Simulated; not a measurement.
# Mn2F4, r2SCAN: a self-consistent calculation at fixed positions

Program: an electronic-structure code (development build), plane waves with its own PAW datasets. The cell is a known structure type with other elements put in, at an estimated volume. It was generated, and needn't be a real material.

## Input

Lengths are in Å, energies in eV and positions fractional. Keys for the starting density, mixing and convergence are left out.

```yaml
crystal:
  lattice:
    - [5.06971678, 0.0, 0.0]
    - [0.0, 5.06971678, 0.0]
    - [0.0, 0.0, 3.33258683]
  atoms:
    - { symbol: Mn, position: [0.0, 0.0, 0.0], spin: 5.0 }
    - { symbol: Mn, position: [0.5, 0.5, 0.5], spin: -5.0 }
    - { symbol: F, position: [0.304, 0.304, 0.0] }
    - { symbol: F, position: [0.696, 0.696, 0.0] }
    - { symbol: F, position: [0.804, 0.196, 0.5] }
    - { symbol: F, position: [0.196, 0.804, 0.5] }
kpoints:
  mp_grid: { grid: [4, 4, 5], shift: [0.5, 0.5, 0.0] }
magnetization:
  spin_polarized: true
scf:
  occupations: { method: fermi_dirac }
hamiltonian:
  pseudopotentials: { kind: paw }
  xc: r2scan
basis:
  ecutwfc: 500
```

## Result

- Free energy: -11052.5900 eV per cell, -1842.0983 eV per atom (its zero depends on the PAW datasets)
- Energy extrapolated to zero smearing: -11052.5900 eV per cell
- Valence electrons: 58
- k-points at the start of the run: 18
- Spin: collinear
- Total spin moment of the cell: about 0.0 μB

Electrons near each atom are the smooth valence density's integral over a sphere (radii in Å: Mn 1.40, F 0.96). The spheres may overlap, only waves up to 11 Å⁻¹ are summed, and the values aren't ionic charges. The spin moments are the program's own, from other spheres that don't overlap.

| Atom | Electrons | Spin moment, μB |
|---|---|---|
| Mn 1 | 13.85 | 4.31 |
| Mn 2 | 13.85 | -4.31 |
| F 3 | 6.74 | -0.03 |
| F 4 | 6.74 | -0.03 |
| F 5 | 6.74 | 0.03 |
| F 6 | 6.74 | 0.03 |

Long-wave Fourier components of the smooth valence density, as its integral over the cell times exp(-iG·r), in electrons:

| h k l | d, Å | Re | Im |
|---|---|---|---|
| 1 1 0 | 3.585 | 25.0 | 0.00 |
| 1 -1 0 | 3.585 | 25.0 | 0.00 |
| 0 1 1 | 2.785 | 12.7 | 0.00 |
| 0 1 -1 | 2.785 | 12.7 | 0.00 |
| 1 0 1 | 2.785 | 12.7 | 0.00 |
| 1 0 -1 | 2.785 | 12.7 | 0.00 |
| 0 2 0 | 2.535 | 3.21 | 0.00 |
| 2 0 0 | 2.535 | 3.21 | 0.00 |
| 1 1 1 | 2.441 | -17.2 | 0.00 |
| 1 1 -1 | 2.441 | -17.2 | 0.00 |
| 1 -1 1 | 2.441 | 17.2 | 0.00 |
| 1 -1 -1 | 2.441 | 17.2 | 0.00 |
| 1 2 0 | 2.267 | 10.8 | 0.00 |
| 1 -2 0 | 2.267 | -10.8 | 0.00 |

This state isn't known to be the ground state.
